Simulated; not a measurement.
# BiSb, PBE: a self-consistent calculation at fixed positions

Program: an electronic-structure code (development build), plane waves with its own PAW datasets. The cell is a known structure type with other elements put in, at an estimated volume. It was generated, and needn't be a real material.

## Input

Lengths are in Å, energies in eV and positions fractional. Keys for the starting density, mixing and convergence are left out.

```yaml
crystal:
  lattice:
    - [0.0, 3.174856, 3.174856]
    - [3.174856, 0.0, 3.174856]
    - [3.174856, 3.174856, 0.0]
  atoms:
    - { symbol: Bi, position: [0.0, 0.0, 0.0] }
    - { symbol: Sb, position: [0.5, 0.5, 0.5] }
kpoints:
  mp_grid: { grid: [5, 5, 5], shift: [0.0, 0.0, 0.0] }
magnetization:
  spin_polarized: false
scf:
  occupations: { method: fermi_dirac }
  lower_state_search: "off"
hamiltonian:
  pseudopotentials: { kind: paw }
  xc: pbe
basis:
  ecutwfc: 420
```

## Result

- Free energy: -18880.9704 eV per cell, -9440.4852 eV per atom (its zero depends on the PAW datasets)
- Energy extrapolated to zero smearing: -18880.9534 eV per cell
- Valence electrons: 30
- k-points at the start of the run: 10
- Spin: not polarised

Electrons near each atom are the smooth valence density's integral over a sphere (radii in Å: Bi 1.40, Sb 1.40). The spheres may overlap, only waves up to 11 Å⁻¹ are summed, and the values aren't ionic charges.

| Atom | Electrons |
|---|---|
| Bi 1 | 12.76 |
| Sb 2 | 13.04 |

Long-wave Fourier components of the smooth valence density, as its integral over the cell times exp(-iG·r), in electrons:

| h k l | d, Å | Re | Im |
|---|---|---|---|
| 0 0 1 | 3.666 | -0.79 | 0.00 |
| 0 1 0 | 3.666 | -0.79 | 0.00 |
| 1 0 0 | 3.666 | -0.79 | 0.00 |
| 1 1 1 | 3.666 | -0.79 | 0.00 |
| 0 1 1 | 3.175 | 17.6 | 0.00 |
| 1 0 1 | 3.175 | 17.6 | 0.00 |
| 1 1 0 | 3.175 | 17.6 | 0.00 |
| 0 1 -1 | 2.245 | 12.0 | 0.00 |
| 1 0 -1 | 2.245 | 12.0 | 0.00 |
| 1 1 2 | 2.245 | 12.0 | 0.00 |
| 1 2 1 | 2.245 | 12.0 | 0.00 |
| 1 -1 0 | 2.245 | 12.0 | 0.00 |
| 2 1 1 | 2.245 | 12.0 | 0.00 |
| 0 1 2 | 1.915 | -1.50 | 0.00 |

This state isn't known to be the ground state.
